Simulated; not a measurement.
# Ge, a composed functional: a self-consistent calculation at fixed positions

Program: an electronic-structure code (development build), plane waves with its own PAW datasets. The cell is a known structure type with other elements put in, at an estimated volume. It was generated, and needn't be a real material.

## Input

Lengths are in Å, energies in eV and positions fractional. Keys for the starting density, mixing and convergence are left out.

```yaml
crystal:
  lattice:
    - [0.0, 2.053328, 2.053328]
    - [2.053328, 0.0, 2.053328]
    - [2.053328, 2.053328, 0.0]
  atoms:
    - { symbol: Ge, position: [0.0, 0.0, 0.0] }
kpoints:
  mp_grid: { grid: [5, 5, 5], shift: [0, 0, 0] }
magnetization:
  spin_polarized: false
scf:
  occupations: { method: fermi_dirac }
hamiltonian:
  pseudopotentials: { kind: paw }
  xc: { preset: r2scan0, exx: 0.394 }
basis:
  ecutwfc: 500
```

## Result

The hybrid ran on the mesh above. Its free energy and density were then corrected to a 7×7×7 mesh, by adding the change that an r2SCAN run showed between the two meshes.

- Free energy: -4300.6562 eV per cell, -4300.6562 eV per atom (its zero depends on the PAW datasets)
- Valence electrons: 14
- k-points at the start of the run: 10
- Spin: not polarised

Electrons near each atom are the smooth valence density's integral over a sphere (radii in Å: Ge 1.40). The spheres may overlap, only waves up to 11 Å⁻¹ are summed, and the values aren't ionic charges.

| Atom | Electrons |
|---|---|
| Ge 1 | 12.78 |

Long-wave Fourier components of the smooth valence density, as its integral over the cell times exp(-iG·r), in electrons:

| h k l | d, Å | Re | Im |
|---|---|---|---|
| 0 0 1 | 2.371 | 8.27 | 0.00 |
| 0 1 0 | 2.371 | 8.27 | 0.00 |
| 1 0 0 | 2.371 | 8.27 | 0.00 |
| 1 1 1 | 2.371 | 8.27 | 0.00 |
| 0 1 1 | 2.053 | 7.42 | 0.00 |
| 1 0 1 | 2.053 | 7.42 | 0.00 |
| 1 1 0 | 2.053 | 7.42 | 0.00 |
| 0 1 -1 | 1.452 | 5.48 | 0.00 |
| 1 0 -1 | 1.452 | 5.48 | 0.00 |
| 1 1 2 | 1.452 | 5.48 | 0.00 |
| 1 -1 0 | 1.452 | 5.48 | 0.00 |
| 1 2 1 | 1.452 | 5.48 | 0.00 |
| 2 1 1 | 1.452 | 5.48 | 0.00 |
| 0 1 2 | 1.238 | 4.53 | 0.00 |

This state isn't known to be the ground state.
